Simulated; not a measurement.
# Al4N12Ti16, PBE +U: a self-consistent calculation at fixed positions

Program: an electronic-structure code (development build), plane waves with its own PAW datasets. The cell is a slab in vacuum. It was generated, and needn't be a real material.

## Input

Lengths are in Å, energies in eV and positions fractional. Keys for the starting density, mixing and convergence are left out.

```yaml
crystal:
  lattice:
    - [2.961312, 0.0, 0.0]
    - [0.003485, 23.168357, 0.0]
    - [0.0, 0.0, 17.94586]
  atoms:
    - { symbol: Al, position: [0.579404, 0.249892, 0.072121] }
    - { symbol: Al, position: [0.095723, 0.249082, 0.214495] }
    - { symbol: Al, position: [0.10231, 0.749818, 0.124016] }
    - { symbol: Al, position: [0.587121, 0.751316, 0.264632] }
    - { symbol: "N", position: [0.09154, 0.00145, 0.021803] }
    - { symbol: "N", position: [0.601401, 0.999802, 0.164428] }
    - { symbol: "N", position: [0.085682, 0.496926, 0.031008] }
    - { symbol: "N", position: [0.584559, 0.498203, 0.165292] }
    - { symbol: Ti, position: [0.070061, 0.154887, 0.022348] }
    - { symbol: Ti, position: [0.616188, 0.151874, 0.169285] }
    - { symbol: Ti, position: [0.086701, 0.656939, 0.025197] }
    - { symbol: Ti, position: [0.566998, 0.656438, 0.165057] }
    - { symbol: Ti, position: [0.069229, 0.3469, 0.022414] }
    - { symbol: Ti, position: [0.625305, 0.347021, 0.165826] }
    - { symbol: Ti, position: [0.103591, 0.847797, 0.020927] }
    - { symbol: Ti, position: [0.574032, 0.845834, 0.168646] }
    - { symbol: Ti, position: [0.572412, 0.054568, 0.075699] }
    - { symbol: Ti, position: [0.100287, 0.051876, 0.215067] }
    - { symbol: Ti, position: [0.054178, 0.556735, 0.117746] }
    - { symbol: Ti, position: [0.568102, 0.554163, 0.262128] }
    - { symbol: Ti, position: [0.545169, 0.449204, 0.071429] }
    - { symbol: Ti, position: [0.0842, 0.448978, 0.216502] }
    - { symbol: Ti, position: [0.071584, 0.946721, 0.12426] }
    - { symbol: Ti, position: [0.623525, 0.948225, 0.260817] }
    - { symbol: "N", position: [0.076578, 0.105994, 0.115646] }
    - { symbol: "N", position: [0.573923, 0.103772, 0.259489] }
    - { symbol: "N", position: [0.596223, 0.604435, 0.071642] }
    - { symbol: "N", position: [0.094509, 0.603322, 0.213051] }
    - { symbol: "N", position: [0.058803, 0.395589, 0.117872] }
    - { symbol: "N", position: [0.580668, 0.394936, 0.262715] }
    - { symbol: "N", position: [0.563254, 0.891869, 0.071013] }
    - { symbol: "N", position: [0.072795, 0.894809, 0.216833] }
kpoints:
  mp_grid: { grid: [6, 1, 1], shift: [0.5, 0.5, 0.0] }
magnetization:
  spin_polarized: false
scf:
  occupations: { method: fermi_dirac }
  lower_state_search: "off"
hamiltonian:
  pseudopotentials: { kind: paw }
  xc: pbe
  hubbard:
    projectors: all-electron-ortho-atomic
    sites: [{ species: Ti, l: d, u_eff: 2.82 }]
basis:
  ecutwfc: 420
```

## Result

- Free energy: -46726.7823 eV per cell, -1460.2119 eV per atom (its zero depends on the PAW datasets)
- Energy extrapolated to zero smearing: -46726.4144 eV per cell
- Valence electrons: 264
- k-points at the start of the run: 3
- Spin: not polarised

Electrons near each atom are the smooth valence density's integral over a sphere (radii in Å: Al 1.40, N 1.02, Ti 1.40). The spheres may overlap, only waves up to 11 Å⁻¹ are summed, and the values aren't ionic charges.

| Atom | Electrons |
|---|---|
| Al 1 | 2.17 |
| Al 2 | 2.00 |
| Al 3 | 2.21 |
| Al 4 | 1.86 |
| N 5 | 4.60 |
| N 6 | 5.14 |
| N 7 | 4.84 |
| N 8 | 5.07 |
| Ti 9 | 10.88 |
| Ti 10 | 11.45 |
| Ti 11 | 10.93 |
| Ti 12 | 11.32 |
| Ti 13 | 10.86 |
| Ti 14 | 11.39 |
| Ti 15 | 11.01 |
| Ti 16 | 11.36 |
| Ti 17 | 11.59 |
| Ti 18 | 11.48 |
| Ti 19 | 11.77 |
| Ti 20 | 11.07 |
| Ti 21 | 11.76 |
| Ti 22 | 11.40 |
| Ti 23 | 11.62 |
| Ti 24 | 11.16 |
| N 25 | 5.17 |
| N 26 | 4.79 |
| N 27 | 5.05 |
| N 28 | 5.02 |
| N 29 | 5.14 |
| N 30 | 4.70 |
| N 31 | 5.02 |
| N 32 | 5.03 |

Eigenvalues of the Hubbard occupation matrices (for one spin):

- Ti 9 3d: 0.14 0.16 0.23 0.33 0.49
- Ti 10 3d: 0.18 0.22 0.24 0.34 0.39
- Ti 11 3d: 0.12 0.22 0.27 0.33 0.41
- Ti 12 3d: 0.19 0.23 0.29 0.32 0.36
- Ti 13 3d: 0.13 0.15 0.24 0.35 0.48
- Ti 14 3d: 0.19 0.20 0.22 0.35 0.40
- Ti 15 3d: 0.12 0.18 0.23 0.34 0.42
- Ti 16 3d: 0.23 0.23 0.29 0.30 0.35
- Ti 17 3d: 0.19 0.20 0.23 0.34 0.36
- Ti 18 3d: 0.19 0.20 0.23 0.32 0.40
- Ti 19 3d: 0.22 0.23 0.26 0.28 0.32
- Ti 20 3d: 0.14 0.20 0.24 0.29 0.41
- Ti 21 3d: 0.18 0.20 0.23 0.34 0.37
- Ti 22 3d: 0.18 0.19 0.21 0.34 0.39
- Ti 23 3d: 0.22 0.25 0.27 0.28 0.31
- Ti 24 3d: 0.15 0.22 0.26 0.30 0.39

Long-wave Fourier components of the smooth valence density, as its integral over the cell times exp(-iG·r), in electrons:

| h k l | d, Å | Re | Im |
|---|---|---|---|
| 0 1 0 | 23.168 | 0.36 | 0.62 |
| 0 0 1 | 17.946 | 149 | -170 |
| 0 1 1 | 14.188 | 1.56 | -2.13 |
| 0 1 -1 | 14.188 | -1.99 | -1.23 |
| 0 2 0 | 11.584 | 58.0 | -0.47 |
| 0 2 1 | 9.733 | 20.8 | -48.6 |
| 0 2 -1 | 9.733 | 22.1 | 47.7 |
| 0 0 2 | 8.973 | -17.5 | -134 |
| 0 1 2 | 8.367 | -2.08 | -2.60 |
| 0 1 -2 | 8.367 | -0.88 | -3.25 |
| 0 3 0 | 7.723 | 0.01 | -1.58 |
| 0 3 1 | 7.094 | 0.93 | -4.13 |
| 0 3 -1 | 7.094 | -1.02 | -3.57 |
| 0 2 2 | 7.094 | -25.4 | -28.4 |

This state isn't known to be the ground state.
